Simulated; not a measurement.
# TeGdMo2C3, r2SCAN: a self-consistent calculation at fixed positions

Program: an electronic-structure code (development build), plane waves with its own PAW datasets. The cell is a crystal's, with a point defect. It was generated, and needn't be a real material.

## Input

Lengths are in Å, energies in eV and positions fractional. Keys for the starting density, mixing and convergence are left out.

```yaml
crystal:
  lattice:
    - [-0.006172, 3.425491, 0.018397]
    - [6.0219, -1.723655, 0.055325]
    - [2.23341, -0.033159, -5.39136]
  atoms:
    - { symbol: Te, position: [0.389746, 0.782637, 0.806167] }
    - { symbol: Gd, position: [0.618269, 0.217178, 0.183018] }
    - { symbol: Mo, position: [0.158752, 0.307425, 0.683657] }
    - { symbol: Mo, position: [0.835807, 0.687074, 0.319336] }
    - { symbol: C, position: [0.229683, 0.502168, 0.264425] }
    - { symbol: C, position: [0.75626, 0.501195, 0.730682] }
    - { symbol: C, position: [0.988368, 0.994703, 0.01285] }
kpoints:
  mp_grid: { grid: [6, 3, 4], shift: [0.5, 0.5, 0.5] }
magnetization:
  spin_polarized: false
scf:
  occupations: { method: fermi_dirac }
  lower_state_search: standard
hamiltonian:
  pseudopotentials: { kind: paw }
  xc: r2scan
basis:
  ecutwfc: 500
```

## Result

- Free energy: -27019.6347 eV per cell, -3859.9478 eV per atom (its zero depends on the PAW datasets)
- Energy extrapolated to zero smearing: -27019.5277 eV per cell
- Valence electrons: 74
- k-points at the start of the run: 36
- Spin: not polarised

Electrons near each atom are the smooth valence density's integral over a sphere (radii in Å: Te 1.40, Gd 1.40, Mo 1.40, C 1.06). The spheres may overlap, only waves up to 11 Å⁻¹ are summed, and the values aren't ionic charges.

| Atom | Electrons |
|---|---|
| Te 1 | 13.86 |
| Gd 2 | 15.91 |
| Mo 3 | 12.76 |
| Mo 4 | 12.88 |
| C 5 | 3.79 |
| C 6 | 3.77 |
| C 7 | 3.76 |

Long-wave Fourier components of the smooth valence density, as its integral over the cell times exp(-iG·r), in electrons:

| h k l | d, Å | Re | Im |
|---|---|---|---|
| 0 1 0 | 5.585 | -6.22 | -1.64 |
| 0 0 1 | 5.415 | 3.89 | -1.41 |
| 0 1 1 | 4.908 | 3.60 | -1.65 |
| 0 1 -1 | 3.318 | 12.5 | -1.10 |
| 1 0 0 | 3.276 | -4.11 | 1.62 |
| 1 -1 0 | 3.274 | -4.90 | -0.27 |
| 0 2 1 | 2.974 | -17.3 | 0.12 |
| 1 -1 -1 | 2.963 | 10.1 | -1.30 |
| 1 0 1 | 2.934 | 12.3 | 0.94 |
| 0 1 2 | 2.897 | -15.8 | -0.71 |
| 0 2 0 | 2.793 | -20.7 | -0.67 |
| 0 0 2 | 2.707 | -23.8 | -1.95 |
| 1 0 -1 | 2.687 | -23.3 | 0.57 |
| 1 -1 1 | 2.664 | -22.2 | 0.75 |

This state isn't known to be the ground state.
